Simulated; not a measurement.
# Ba2F2Zn2Si2, a composed functional: a self-consistent calculation at fixed positions

Program: an electronic-structure code (development build), plane waves with its own PAW datasets. The cell is a known structure type with other elements put in, at an estimated volume. It was generated, and needn't be a real material.

## Input

Lengths are in Å, energies in eV and positions fractional. Keys for the starting density, mixing and convergence are left out.

```yaml
crystal:
  lattice:
    - [4.280739, 0.0, 0.0]
    - [0.0, 4.280739, 0.0]
    - [0.0, 0.0, 9.431649]
  atoms:
    - { symbol: Ba, position: [0.75, 0.75, 0.35079] }
    - { symbol: Ba, position: [0.25, 0.25, 0.64921] }
    - { symbol: F, position: [0.25, 0.75, 0.5] }
    - { symbol: F, position: [0.75, 0.25, 0.5] }
    - { symbol: Zn, position: [0.25, 0.75, 0.0] }
    - { symbol: Zn, position: [0.75, 0.25, 0.0] }
    - { symbol: Si, position: [0.25, 0.25, 0.16604] }
    - { symbol: Si, position: [0.75, 0.75, 0.83396] }
kpoints:
  mp_grid: { grid: [4, 4, 2], shift: [0.5, 0.5, 0.0] }
magnetization:
  spin_polarized: false
scf:
  occupations: { method: fermi_dirac }
  lower_state_search: "off"
hamiltonian:
  pseudopotentials: { kind: paw }
  xc: { exchange: r2scan, correlation: pbe }
basis:
  ecutwfc: 500
```

## Result

- Free energy: -21482.7054 eV per cell, -2685.3382 eV per atom (its zero depends on the PAW datasets)
- Energy extrapolated to zero smearing: -21482.6227 eV per cell
- Valence electrons: 66
- k-points at the start of the run: 6
- Spin: not polarised

Electrons near each atom are the smooth valence density's integral over a sphere (radii in Å: Ba 1.40, F 0.96, Zn 1.40, Si 1.40). The spheres may overlap, only waves up to 11 Å⁻¹ are summed, and the values aren't ionic charges.

| Atom | Electrons |
|---|---|
| Ba 1 | 7.39 |
| Ba 2 | 7.39 |
| F 3 | 6.78 |
| F 4 | 6.78 |
| Zn 5 | 11.16 |
| Zn 6 | 11.16 |
| Si 7 | 3.13 |
| Si 8 | 3.13 |

Long-wave Fourier components of the smooth valence density, as its integral over the cell times exp(-iG·r), in electrons:

| h k l | d, Å | Re | Im |
|---|---|---|---|
| 0 0 1 | 9.432 | 2.49 | 0.00 |
| 0 0 2 | 4.716 | 27.1 | 0.00 |
| 0 1 1 | 3.898 | 4.77 | 0.00 |
| 0 1 -1 | 3.898 | -4.77 | 0.00 |
| 1 0 1 | 3.898 | 4.77 | 0.00 |
| 1 0 -1 | 3.898 | -4.77 | 0.00 |
| 0 1 2 | 3.170 | -9.30 | 0.00 |
| 0 1 -2 | 3.170 | 9.30 | 0.00 |
| 1 0 2 | 3.170 | -9.30 | 0.00 |
| 1 0 -2 | 3.170 | 9.30 | 0.00 |
| 0 0 3 | 3.144 | 10.6 | 0.00 |
| 1 1 0 | 3.027 | 18.9 | 0.00 |
| 1 -1 0 | 3.027 | -18.9 | 0.00 |
| 1 1 1 | 2.882 | 8.47 | 0.00 |

This state isn't known to be the ground state.
